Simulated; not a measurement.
# CuCd2P2O8, PBE: a self-consistent calculation at fixed positions

Program: an electronic-structure code (development build), plane waves with its own PAW datasets. The cell is a slab in vacuum. It was generated, and needn't be a real material.

## Input

Lengths are in Å, energies in eV and positions fractional. Keys for the starting density, mixing and convergence are left out.

```yaml
crystal:
  lattice:
    - [5.585803, 0.0, 0.0]
    - [-2.225065, 7.996112, 0.0]
    - [0.0, 0.0, 13.043749]
  atoms:
    - { symbol: Cu, position: [0.177868, 0.154653, 0.137331] }
    - { symbol: Cd, position: [0.761016, 0.455082, 0.134313] }
    - { symbol: Cd, position: [0.593416, 0.850857, 0.139537] }
    - { symbol: P, position: [0.106066, 0.790673, 0.007514] }
    - { symbol: P, position: [0.252889, 0.504852, 0.262376] }
    - { symbol: O, position: [0.096211, 0.636726, 0.279701] }
    - { symbol: O, position: [0.686436, 0.010243, 0.288547] }
    - { symbol: O, position: [0.100376, 0.368123, 0.175909] }
    - { symbol: O, position: [0.266616, 0.937311, 0.092802] }
    - { symbol: O, position: [0.507451, 0.231061, 0.206532] }
    - { symbol: O, position: [0.862913, 0.070014, 0.05944] }
    - { symbol: O, position: [0.867517, 0.715331, 0.053903] }
    - { symbol: O, position: [0.51527, 0.595384, 0.216659] }
kpoints:
  mp_grid: { grid: [4, 3, 1], shift: [0.0, 0.5, 0.0] }
magnetization:
  spin_polarized: false
scf:
  occupations: { method: fermi_dirac }
  lower_state_search: "off"
hamiltonian:
  pseudopotentials: { kind: paw }
  xc: pbe
basis:
  ecutwfc: 420
```

## Result

- Free energy: -29171.8330 eV per cell, -2243.9872 eV per atom (its zero depends on the PAW datasets)
- Energy extrapolated to zero smearing: -29171.5983 eV per cell
- Valence electrons: 117
- k-points at the start of the run: 7
- Spin: not polarised

Electrons near each atom are the smooth valence density's integral over a sphere (radii in Å: Cu 1.40, Cd 1.40, P 1.39, O 0.95). The spheres may overlap, only waves up to 11 Å⁻¹ are summed, and the values aren't ionic charges.

| Atom | Electrons |
|---|---|
| Cu 1 | 18.53 |
| Cd 2 | 18.55 |
| Cd 3 | 18.60 |
| P 4 | 6.51 |
| P 5 | 7.20 |
| O 6 | 5.66 |
| O 7 | 5.19 |
| O 8 | 5.72 |
| O 9 | 5.67 |
| O 10 | 5.37 |
| O 11 | 5.40 |
| O 12 | 5.92 |
| O 13 | 5.79 |

Long-wave Fourier components of the smooth valence density, as the integral over the cell of the density times exp(-iG·r), in electrons:

| h k l | d, Å | Re | Im |
|---|---|---|---|
| 0 0 1 | 13.044 | 60.5 | -84.3 |
| 0 1 0 | 7.996 | 3.89 | 1.60 |
| 0 1 1 | 6.817 | 4.66 | 3.48 |
| 0 1 -1 | 6.817 | 11.4 | -0.59 |
| 0 0 2 | 6.522 | -21.0 | -70.3 |
| 1 0 0 | 5.381 | -0.46 | 8.30 |
| 1 -1 0 | 5.149 | 6.15 | 1.03 |
| 0 1 2 | 5.054 | 4.39 | 1.88 |
| 0 1 -2 | 5.054 | 19.0 | 12.3 |
| 1 0 1 | 4.975 | 9.08 | 13.2 |
| 1 0 -1 | 4.975 | -0.23 | 0.51 |
| 1 -1 1 | 4.790 | 14.8 | -10.3 |
| 1 -1 -1 | 4.790 | 3.89 | -3.41 |
| 0 0 3 | 4.348 | -39.4 | -20.7 |

This state isn't known to be the ground state.
